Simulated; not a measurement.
# Se4I4As4, PBE: a self-consistent calculation at fixed positions

Program: an electronic-structure code (development build), plane waves with its own PAW datasets. The cell is a slab in vacuum. It was generated, and needn't be a real material.

## Input

Lengths are in Å, energies in eV and positions fractional. Keys for the starting density, mixing and convergence are left out.

```yaml
crystal:
  lattice:
    - [9.026397, 0.0, 0.0]
    - [0.006848, 4.206357, 0.0]
    - [0.0, 0.0, 18.990322]
  atoms:
    - { symbol: Se, position: [0.069582, 0.061233, 0.22038] }
    - { symbol: Se, position: [0.341639, 0.491309, 0.300147] }
    - { symbol: Se, position: [0.910542, 0.950132, 0.028842] }
    - { symbol: Se, position: [0.537589, 0.472926, 0.485282] }
    - { symbol: I, position: [0.273163, 0.466358, 0.080188] }
    - { symbol: I, position: [0.140901, 0.994399, 0.432298] }
    - { symbol: I, position: [0.687447, 0.524393, 0.174126] }
    - { symbol: I, position: [0.726768, 0.984632, 0.34493] }
    - { symbol: As, position: [0.323003, 0.13358, 0.208714] }
    - { symbol: As, position: [0.089494, 0.630024, 0.315207] }
    - { symbol: As, position: [0.63809, 0.851903, 0.057065] }
    - { symbol: As, position: [0.799743, 0.348232, 0.465246] }
kpoints:
  mp_grid: { grid: [2, 4, 1], shift: [0.5, 0.5, 0.0] }
magnetization:
  spin_polarized: false
scf:
  occupations: { method: fermi_dirac }
  lower_state_search: "off"
hamiltonian:
  pseudopotentials: { kind: paw }
  xc: pbe
basis:
  ecutwfc: 420
```

## Result

- Free energy: -71350.4816 eV per cell, -5945.8735 eV per atom (its zero depends on the PAW datasets)
- Energy extrapolated to zero smearing: -71350.4167 eV per cell
- Valence electrons: 192
- k-points at the start of the run: 4
- Spin: not polarised

Electrons near each atom are the smooth valence density's integral over a sphere (radii in Å: Se 1.40, I 1.40, As 1.40). The spheres may overlap, only waves up to 11 Å⁻¹ are summed, and the values aren't ionic charges.

| Atom | Electrons |
|---|---|
| Se 1 | 14.99 |
| Se 2 | 15.08 |
| Se 3 | 14.67 |
| Se 4 | 14.73 |
| I 5 | 15.00 |
| I 6 | 15.04 |
| I 7 | 15.02 |
| I 8 | 15.01 |
| As 9 | 13.98 |
| As 10 | 13.82 |
| As 11 | 13.61 |
| As 12 | 13.59 |

Long-wave Fourier components of the smooth valence density, as the integral over the cell of the density times exp(-iG·r), in electrons:

| h k l | d, Å | Re | Im |
|---|---|---|---|
| 0 0 1 | 18.990 | -7.14 | -115 |
| 0 0 2 | 9.495 | 8.27 | 1.16 |
| 1 0 0 | 9.026 | 3.83 | -1.08 |
| 1 0 1 | 8.152 | -14.7 | -5.69 |
| 1 0 -1 | 8.152 | 16.5 | 4.25 |
| 1 0 2 | 6.542 | -3.19 | 45.9 |
| 1 0 -2 | 6.542 | -5.77 | 17.9 |
| 0 0 3 | 6.330 | -2.16 | -27.0 |
| 1 0 3 | 5.183 | 37.7 | -1.86 |
| 1 0 -3 | 5.183 | -1.74 | -4.88 |
| 0 0 4 | 4.748 | 29.6 | -7.52 |
| 2 0 0 | 4.513 | -30.4 | -20.5 |
| 2 0 1 | 4.391 | -19.9 | 39.1 |
| 2 0 -1 | 4.391 | 9.91 | -11.4 |

This state isn't known to be the ground state.
